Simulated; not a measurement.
# BF4, a composed functional: a self-consistent calculation at fixed positions

Program: an electronic-structure code (development build), plane waves with its own PAW datasets. The system is an isolated atom, molecule or cluster in a periodic box.

## Input

Lengths are in Å, energies in eV and positions fractional. Keys for the starting density, mixing and convergence are left out.

```yaml
crystal:
  lattice:
    - [9.307205, 0.0, 0.0]
    - [0.0, 9.29397, 0.0]
    - [0.0, 0.0, 9.310181]
  atoms:
    - { symbol: B, position: [0.531135838, 0.495155615, 0.487104595] }
    - { symbol: F, position: [0.559624389, 0.440689176, 0.617430553] }
    - { symbol: F, position: [0.382691763, 0.535443431, 0.478467891] }
    - { symbol: F, position: [0.556435481, 0.383236748, 0.382569447] }
    - { symbol: F, position: [0.617308237, 0.616763252, 0.459905548] }
kpoints:
  mp_grid: { grid: [1, 1, 1], shift: [0.0, 0.0, 0.0] }
magnetization:
  spin_polarized: true
scf:
  occupations: { method: fermi_dirac }
hamiltonian:
  pseudopotentials: { kind: paw }
  xc: { exchange: { rpbe: 0.89, slater: 0.11 }, correlation: pbesol }
basis:
  ecutwfc: 420
```

## Result

- Free energy: -3392.3871 eV per cell, -678.4774 eV per atom (its zero depends on the PAW datasets)
- Energy extrapolated to zero smearing: -3392.2902 eV per cell
- Valence electrons: 31
- k-points at the start of the run: 1
- Spin: collinear
- Total spin moment of the cell: about 1.0 μB

Electrons near each atom are the smooth valence density's integral over a sphere (radii in Å: B 1.15, F 0.96). The spheres may overlap, only waves up to 11 Å⁻¹ are summed, and the values aren't ionic charges. The spin moments are the program's own, from other spheres that don't overlap.

| Atom | Electrons | Spin moment, μB |
|---|---|---|
| B 1 | 6.01 | -0.01 |
| F 2 | 6.77 | 0.15 |
| F 3 | 6.68 | 0.21 |
| F 4 | 6.67 | 0.22 |
| F 5 | 6.70 | 0.18 |

Long-wave Fourier components of the smooth valence density, as its integral over the cell times exp(-iG·r), in electrons:

| h k l | d, Å | Re | Im |
|---|---|---|---|
| 0 0 1 | 9.310 | -26.0 | -2.84 |
| 1 0 0 | 9.307 | -25.4 | 5.37 |
| 0 1 0 | 9.294 | -25.7 | -1.05 |
| 1 0 1 | 6.582 | 21.5 | -1.74 |
| 1 0 -1 | 6.582 | 20.6 | -5.94 |
| 0 1 1 | 6.578 | 21.6 | 0.80 |
| 0 1 -1 | 6.578 | 21.7 | -2.07 |
| 1 1 0 | 6.577 | 21.5 | -1.24 |
| 1 -1 0 | 6.577 | 20.6 | -5.49 |
| 1 1 1 | 5.372 | -17.0 | 0.88 |
| 1 1 -1 | 5.372 | -17.8 | 2.39 |
| 1 -1 1 | 5.372 | -17.8 | 1.61 |
| 1 -1 -1 | 5.372 | -17.4 | 3.78 |
| 0 0 2 | 4.655 | 14.5 | 5.01 |

This state isn't known to be the ground state.
